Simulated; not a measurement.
# O2Tl2F2Fe2, a composed functional: a self-consistent calculation at fixed positions

Program: an electronic-structure code (development build), plane waves with its own PAW datasets. The cell is a known structure type with other elements put in, at an estimated volume. It was generated, and needn't be a real material.

## Input

Lengths are in Å, energies in eV and positions fractional. Keys for the starting density, mixing and convergence are left out.

```yaml
crystal:
  lattice:
    - [2.486115, 2.486115, 0.0]
    - [2.486115, -2.486115, 0.0]
    - [0.0, 0.0, -12.606831]
  atoms:
    - { symbol: O, position: [0.25, 0.25, 0.0] }
    - { symbol: O, position: [0.75, 0.75, 0.0] }
    - { symbol: Tl, position: [0.25, 0.75, 0.9051] }
    - { symbol: Tl, position: [0.75, 0.25, 0.0949] }
    - { symbol: F, position: [0.25, 0.25, 0.5] }
    - { symbol: F, position: [0.75, 0.75, 0.5] }
    - { symbol: Fe, position: [0.25, 0.75, 0.5994] }
    - { symbol: Fe, position: [0.75, 0.25, 0.4006] }
kpoints:
  mp_grid: { grid: [5, 5, 2], shift: [0.5, 0.5, 0.0] }
magnetization:
  spin_polarized: false
scf:
  occupations: { method: fermi_dirac }
  lower_state_search: "off"
hamiltonian:
  pseudopotentials: { kind: paw }
  xc: { exchange: r2scan, correlation: pbe }
basis:
  ecutwfc: 500
```

## Result

- Free energy: -34626.5387 eV per cell, -4328.3173 eV per atom (its zero depends on the PAW datasets)
- Energy extrapolated to zero smearing: -34626.3289 eV per cell
- Valence electrons: 84
- k-points at the start of the run: 12
- Spin: not polarised

Electrons near each atom are the smooth valence density's integral over a sphere (radii in Å: O 0.95, Tl 1.40, F 0.96, Fe 1.40). The spheres may overlap, only waves up to 11 Å⁻¹ are summed, and the values aren't ionic charges.

| Atom | Electrons |
|---|---|
| O 1 | 5.84 |
| O 2 | 5.84 |
| Tl 3 | 11.50 |
| Tl 4 | 11.50 |
| F 5 | 6.74 |
| F 6 | 6.74 |
| Fe 7 | 15.00 |
| Fe 8 | 15.00 |

Long-wave Fourier components of the smooth valence density, as its integral over the cell times exp(-iG·r), in electrons:

| h k l | d, Å | Re | Im |
|---|---|---|---|
| 0 0 1 | 12.607 | -6.66 | 0.00 |
| 0 0 2 | 6.303 | 41.8 | 0.00 |
| 0 0 3 | 4.202 | 1.92 | 0.00 |
| 1 0 1 | 3.387 | 22.9 | 0.00 |
| 1 0 -1 | 3.387 | -22.9 | 0.00 |
| 0 1 1 | 3.387 | -22.9 | 0.00 |
| 0 1 -1 | 3.387 | 22.9 | 0.00 |
| 0 0 4 | 3.152 | -8.55 | 0.00 |
| 1 0 2 | 3.071 | -8.59 | 0.00 |
| 1 0 -2 | 3.071 | 8.59 | 0.00 |
| 0 1 2 | 3.071 | 8.59 | 0.00 |
| 0 1 -2 | 3.071 | -8.59 | 0.00 |
| 1 0 3 | 2.697 | 32.4 | 0.00 |
| 1 0 -3 | 2.697 | -32.4 | 0.00 |

This state isn't known to be the ground state.
